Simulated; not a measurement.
# Ni2S2Cd, PBE: a self-consistent calculation at fixed positions

Program: an electronic-structure code (development build), plane waves with its own PAW datasets. The cell is a known structure type with other elements put in, then strained and with its atoms displaced. It was generated, and needn't be a real material.

## Input

Lengths are in Å, energies in eV and positions fractional. Keys for the starting density, mixing and convergence are left out.

```yaml
crystal:
  lattice:
    - [0.001564, 3.726618, 0.005853]
    - [3.761673, 0.001564, -0.004797]
    - [1.889695, 1.854236, -6.291228]
  atoms:
    - { symbol: Ni, position: [0.759574, 0.229915, 0.538456] }
    - { symbol: Ni, position: [0.222884, 0.694803, 0.502786] }
    - { symbol: S, position: [0.284235, 0.396432, 0.295047] }
    - { symbol: S, position: [0.669356, 0.58825, 0.695648] }
    - { symbol: Cd, position: [0.959358, 0.946783, 0.039119] }
kpoints:
  mp_grid: { grid: [5, 5, 3], shift: [0.5, 0.5, 0.0] }
magnetization:
  spin_polarized: false
scf:
  occupations: { method: fermi_dirac }
  lower_state_search: "off"
hamiltonian:
  pseudopotentials: { kind: paw }
  xc: pbe
basis:
  ecutwfc: 420
```

## Result

- Free energy: -21737.9174 eV per cell, -4347.5835 eV per atom (its zero depends on the PAW datasets)
- Energy extrapolated to zero smearing: -21737.8553 eV per cell
- Valence electrons: 68
- k-points at the start of the run: 38
- Spin: not polarised

Electrons near each atom are the smooth valence density's integral over a sphere (radii in Å: Ni 1.38, S 1.32, Cd 1.40). The spheres may overlap, only waves up to 11 Å⁻¹ are summed, and the values aren't ionic charges.

| Atom | Electrons |
|---|---|
| Ni 1 | 18.32 |
| Ni 2 | 18.26 |
| S 3 | 5.60 |
| S 4 | 5.87 |
| Cd 5 | 18.53 |

Long-wave Fourier components of the smooth valence density, as its integral over the cell times exp(-iG·r), in electrons:

| h k l | d, Å | Re | Im |
|---|---|---|---|
| 0 0 1 | 6.292 | -18.5 | -0.17 |
| 0 1 1 | 3.607 | 19.5 | 1.89 |
| 0 1 0 | 3.602 | 5.36 | 3.85 |
| 1 0 0 | 3.576 | 15.5 | 3.60 |
| 1 0 1 | 3.570 | 3.13 | -0.26 |
| 0 0 2 | 3.146 | 33.9 | -13.8 |
| 0 1 2 | 2.804 | 8.46 | -1.33 |
| 0 1 -1 | 2.797 | 14.3 | 7.09 |
| 1 0 -1 | 2.790 | 15.6 | 6.64 |
| 1 0 2 | 2.782 | 24.6 | -4.02 |
| 1 1 1 | 2.648 | -8.19 | 1.17 |
| 1 -1 0 | 2.646 | -9.52 | 3.92 |
| 1 -1 -1 | 2.443 | 32.8 | 0.45 |
| 1 1 0 | 2.441 | 31.4 | 13.0 |

This state isn't known to be the ground state.
